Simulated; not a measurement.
# SmCa15S16, PBEsol +U: a self-consistent calculation at fixed positions

Program: an electronic-structure code (development build), plane waves with its own PAW datasets. The cell is a crystal's, with a point defect. It was generated, and needn't be a real material.

## Input

Lengths are in Å, energies in eV and positions fractional. Keys for the starting density, mixing and convergence are left out.

```yaml
crystal:
  lattice:
    - [-5.76786166, 5.76786166, 5.76786166]
    - [5.76786166, -5.76786166, 5.76786166]
    - [5.76786166, 5.76786166, -5.76786166]
  atoms:
    - { symbol: Sm, position: [0.0, 0.0, 0.0] }
    - { symbol: Ca, position: [0.0, 0.25, 0.75] }
    - { symbol: Ca, position: [0.0, 0.5, 0.5] }
    - { symbol: Ca, position: [0.0, 0.75, 0.25] }
    - { symbol: Ca, position: [0.25, 0.0, 0.75] }
    - { symbol: Ca, position: [0.25, 0.25, 0.5] }
    - { symbol: Ca, position: [0.25, 0.5, 0.25] }
    - { symbol: Ca, position: [0.25, 0.75, 0.0] }
    - { symbol: Ca, position: [0.5, 0.0, 0.5] }
    - { symbol: Ca, position: [0.5, 0.25, 0.25] }
    - { symbol: Ca, position: [0.5, 0.5, 0.0] }
    - { symbol: Ca, position: [0.5, 0.75, 0.75] }
    - { symbol: Ca, position: [0.75, 0.0, 0.25] }
    - { symbol: Ca, position: [0.75, 0.25, 0.0] }
    - { symbol: Ca, position: [0.75, 0.5, 0.75] }
    - { symbol: Ca, position: [0.75, 0.75, 0.5] }
    - { symbol: S, position: [0.5, 0.5, 0.5] }
    - { symbol: S, position: [0.5, 0.75, 0.25] }
    - { symbol: S, position: [0.5, 0.0, 0.0] }
    - { symbol: S, position: [0.5, 0.25, 0.75] }
    - { symbol: S, position: [0.75, 0.5, 0.25] }
    - { symbol: S, position: [0.75, 0.75, 0.0] }
    - { symbol: S, position: [0.75, 0.0, 0.75] }
    - { symbol: S, position: [0.75, 0.25, 0.5] }
    - { symbol: S, position: [0.0, 0.5, 0.0] }
    - { symbol: S, position: [0.0, 0.75, 0.75] }
    - { symbol: S, position: [0.0, 0.0, 0.5] }
    - { symbol: S, position: [0.0, 0.25, 0.25] }
    - { symbol: S, position: [0.25, 0.5, 0.75] }
    - { symbol: S, position: [0.25, 0.75, 0.5] }
    - { symbol: S, position: [0.25, 0.0, 0.25] }
    - { symbol: S, position: [0.25, 0.25, 0.0] }
kpoints:
  mp_grid: { grid: [3, 3, 3], shift: [0.5, 0.5, 0.5] }
magnetization:
  spin_polarized: true
  initial_magnetization: 6.0
scf:
  occupations: { method: gaussian, width: 0.0115 }
hamiltonian:
  pseudopotentials: { kind: paw }
  xc: pbesol
  hubbard:
    projectors: all-electron-ortho-atomic
    sites: [{ species: Sm, l: f, u_eff: 3.27 }]
basis:
  ecutwfc: 420
```

## Result

- Free energy: -49278.6724 eV per cell, -1539.9585 eV per atom (its zero depends on the PAW datasets)
- Energy extrapolated to zero smearing: -49278.6724 eV per cell
- Valence electrons: 262
- k-points at the start of the run: 14 (the crystal's symmetry wasn't imposed)
- Spin: collinear

Electrons near each atom are the smooth valence density's integral over a sphere (radii in Å: Sm 1.40, Ca 1.40, S 1.32). The spheres may overlap, only waves up to 11 Å⁻¹ are summed, and the values aren't ionic charges. The spin moments are the program's own, from other spheres that don't overlap.

| Atom | Electrons | Spin moment, μB |
|---|---|---|
| Sm 1 | 13.84 | 5.76 |
| Ca 2 | 8.43 | 0.00 |
| Ca 3 | 8.43 | 0.00 |
| Ca 4 | 8.43 | 0.00 |
| Ca 5 | 8.43 | 0.00 |
| Ca 6 | 8.43 | 0.00 |
| Ca 7 | 8.43 | 0.00 |
| Ca 8 | 8.43 | 0.00 |
| Ca 9 | 8.43 | 0.00 |
| Ca 10 | 8.43 | 0.00 |
| Ca 11 | 8.43 | 0.00 |
| Ca 12 | 8.43 | 0.00 |
| Ca 13 | 8.43 | 0.00 |
| Ca 14 | 8.43 | 0.00 |
| Ca 15 | 8.43 | 0.00 |
| Ca 16 | 8.43 | 0.00 |
| S 17 | 5.34 | 0.00 |
| S 18 | 5.34 | 0.00 |
| S 19 | 5.34 | 0.00 |
| S 20 | 5.34 | 0.00 |
| S 21 | 5.34 | 0.00 |
| S 22 | 5.36 | -0.01 |
| S 23 | 5.36 | -0.01 |
| S 24 | 5.34 | 0.00 |
| S 25 | 5.34 | 0.00 |
| S 26 | 5.36 | -0.01 |
| S 27 | 5.34 | 0.00 |
| S 28 | 5.36 | -0.01 |
| S 29 | 5.34 | 0.00 |
| S 30 | 5.34 | 0.00 |
| S 31 | 5.36 | -0.01 |
| S 32 | 5.36 | -0.01 |

Eigenvalues of the Hubbard occupation matrices (spin up; spin down):

- Sm 1 4f: 0.01 0.97 0.98 0.98 0.98 0.99 0.99; 0.00 0.00 0.00 0.00 0.00 0.00 0.00

Long-wave Fourier components of the smooth valence density, as its integral over the cell times exp(-iG·r), in electrons:

| h k l | d, Å | Re | Im |
|---|---|---|---|
| 0 0 1 | 8.157 | 5.46 | 0.00 |
| 0 1 0 | 8.157 | 5.47 | 0.00 |
| 0 1 -1 | 8.157 | 5.47 | 0.00 |
| 1 0 0 | 8.157 | 5.47 | 0.00 |
| 1 0 -1 | 8.157 | 5.47 | 0.00 |
| 1 -1 0 | 8.157 | 5.47 | 0.00 |
| 1 1 -1 | 5.768 | 5.02 | 0.00 |
| 1 -1 1 | 5.768 | 5.02 | 0.00 |
| 1 -1 -1 | 5.768 | 5.02 | 0.00 |
| 0 1 1 | 4.709 | 4.61 | 0.00 |
| 0 1 -2 | 4.709 | 4.61 | 0.00 |
| 0 2 -1 | 4.709 | 4.61 | 0.00 |
| 1 0 1 | 4.709 | 4.61 | 0.00 |
| 1 0 -2 | 4.709 | 4.61 | 0.00 |

This state isn't known to be the ground state. An open f shell has many self-consistent states, and a run often ends in a higher one.
